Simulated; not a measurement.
# Se4Ni2Y2, revPBE: a self-consistent calculation at fixed positions

Program: an electronic-structure code (development build), plane waves with its own PAW datasets. The cell is a known structure type with other elements put in, at an estimated volume. It was generated, and needn't be a real material.

## Input

Lengths are in Å, energies in eV and positions fractional. Keys for the starting density, mixing and convergence are left out.

```yaml
crystal:
  lattice:
    - [4.363308, 0.0, 0.0]
    - [2.181654, -5.307582, 0.0]
    - [0.0, 0.0, -6.992277]
  atoms:
    - { symbol: Se, position: [0.356, 0.288, 0.944] }
    - { symbol: Se, position: [0.644, 0.712, 0.444] }
    - { symbol: Se, position: [0.644, 0.712, 0.056] }
    - { symbol: Se, position: [0.356, 0.288, 0.556] }
    - { symbol: Ni, position: [0.791, 0.418, 0.75] }
    - { symbol: Ni, position: [0.209, 0.582, 0.25] }
    - { symbol: "Y", position: [0.072, 0.856, 0.75] }
    - { symbol: "Y", position: [0.928, 0.144, 0.25] }
kpoints:
  mp_grid: { grid: [5, 4, 3], shift: [0.5, 0.0, 0.0] }
magnetization:
  spin_polarized: false
scf:
  occupations: { method: methfessel_paxton, width: 0.0402 }
  lower_state_search: "off"
hamiltonian:
  pseudopotentials: { kind: paw }
  xc: revpbe
basis:
  ecutwfc: 420
```

## Result

- Free energy: -41291.6819 eV per cell, -5161.4602 eV per atom (its zero depends on the PAW datasets)
- Energy extrapolated to zero smearing: -41291.6818 eV per cell
- Valence electrons: 122
- k-points at the start of the run: 22
- Spin: not polarised

Electrons near each atom are the smooth valence density's integral over a sphere (radii in Å: Se 1.40, Ni 1.38, Y 1.40). The spheres may overlap, only waves up to 11 Å⁻¹ are summed, and the values aren't ionic charges.

| Atom | Electrons |
|---|---|
| Se 1 | 15.04 |
| Se 2 | 15.04 |
| Se 3 | 15.04 |
| Se 4 | 15.04 |
| Ni 5 | 17.48 |
| Ni 6 | 17.48 |
| Y 7 | 8.75 |
| Y 8 | 8.75 |

Long-wave Fourier components of the smooth valence density, as its integral over the cell times exp(-iG·r), in electrons:

| h k l | d, Å | Re | Im |
|---|---|---|---|
| 0 1 0 | 5.308 | -31.5 | 0.00 |
| 0 1 1 | 4.228 | 21.3 | 0.00 |
| 0 1 -1 | 4.228 | -21.3 | 0.00 |
| 1 0 0 | 4.036 | -11.3 | 0.00 |
| 1 1 0 | 4.036 | -11.3 | 0.00 |
| 0 0 2 | 3.496 | -4.94 | 0.00 |
| 1 0 1 | 3.495 | -9.98 | 0.00 |
| 1 0 -1 | 3.495 | 9.98 | 0.00 |
| 1 1 1 | 3.495 | 9.98 | 0.00 |
| 1 1 -1 | 3.495 | -9.98 | 0.00 |
| 0 1 2 | 2.920 | 9.55 | 0.00 |
| 0 1 -2 | 2.920 | 9.55 | 0.00 |
| 1 2 0 | 2.748 | 20.9 | 0.00 |
| 1 -1 0 | 2.748 | 20.9 | 0.00 |

This state isn't known to be the ground state.
